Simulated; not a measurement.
# Sm3Tl4Lu, PBE: a self-consistent calculation at fixed positions

Program: an electronic-structure code (development build), plane waves with its own PAW datasets. The cell is a crystal's, with a point defect. It was generated, and needn't be a real material.

## Input

Lengths are in Å, energies in eV and positions fractional. Keys for the starting density, mixing and convergence are left out.

```yaml
crystal:
  lattice:
    - [5.154106, 0.015753, 0.271267]
    - [0.247593, 5.300501, 4.555751]
    - [0.216087, -5.048922, 4.261388]
  atoms:
    - { symbol: Sm, position: [0.500154, 0.758262, 0.258856] }
    - { symbol: Sm, position: [0.508663, 0.241847, 0.746755] }
    - { symbol: Tl, position: [0.984205, 0.497085, 0.002279] }
    - { symbol: Tl, position: [0.004811, 0.002456, 0.507533] }
    - { symbol: Tl, position: [0.508023, 0.242718, 0.240864] }
    - { symbol: Tl, position: [0.513272, 0.748581, 0.759461] }
    - { symbol: Lu, position: [0.995485, 0.990998, 0.995908] }
    - { symbol: Sm, position: [0.994049, 0.499665, 0.492663] }
kpoints:
  mp_grid: { grid: [4, 3, 3], shift: [0.0, 0.5, 0.0] }
magnetization:
  spin_polarized: false
scf:
  occupations: { method: fermi_dirac }
  lower_state_search: "off"
hamiltonian:
  pseudopotentials: { kind: paw }
  xc: pbe
basis:
  ecutwfc: 420
```

## Result

- Free energy: -85231.6021 eV per cell, -10653.9503 eV per atom (its zero depends on the PAW datasets)
- Energy extrapolated to zero smearing: -85230.3900 eV per cell
- Valence electrons: 125
- k-points at the start of the run: 19
- Spin: not polarised

Electrons near each atom are the smooth valence density's integral over a sphere (radii in Å: Sm 1.40, Tl 1.40, Lu 1.40). The spheres may overlap, only waves up to 11 Å⁻¹ are summed, and the values aren't ionic charges.

| Atom | Electrons |
|---|---|
| Sm 1 | 13.69 |
| Sm 2 | 13.69 |
| Tl 3 | 11.36 |
| Tl 4 | 11.39 |
| Tl 5 | 11.38 |
| Tl 6 | 11.38 |
| Lu 7 | 22.73 |
| Sm 8 | 13.69 |

Long-wave Fourier components of the smooth valence density, as its integral over the cell times exp(-iG·r), in electrons:

| h k l | d, Å | Re | Im |
|---|---|---|---|
| 0 1 0 | 6.882 | 10.8 | 0.89 |
| 0 0 1 | 6.508 | 9.25 | 0.34 |
| 0 1 -1 | 5.168 | 8.85 | -0.41 |
| 1 0 0 | 5.133 | 8.87 | 3.87 |
| 0 1 1 | 4.385 | 17.0 | 1.88 |
| 1 1 0 | 4.289 | 7.59 | -0.22 |
| 1 0 1 | 4.189 | 7.67 | 1.72 |
| 1 -1 0 | 3.959 | 7.06 | -1.73 |
| 1 0 -1 | 3.888 | 9.36 | 1.02 |
| 1 1 -1 | 3.645 | 16.1 | 0.37 |
| 1 -1 1 | 3.639 | 16.1 | 1.42 |
| 1 1 1 | 3.521 | 8.58 | 3.12 |
| 0 2 0 | 3.441 | 8.65 | 1.30 |
| 0 2 -1 | 3.271 | 6.93 | 2.18 |

This state isn't known to be the ground state.
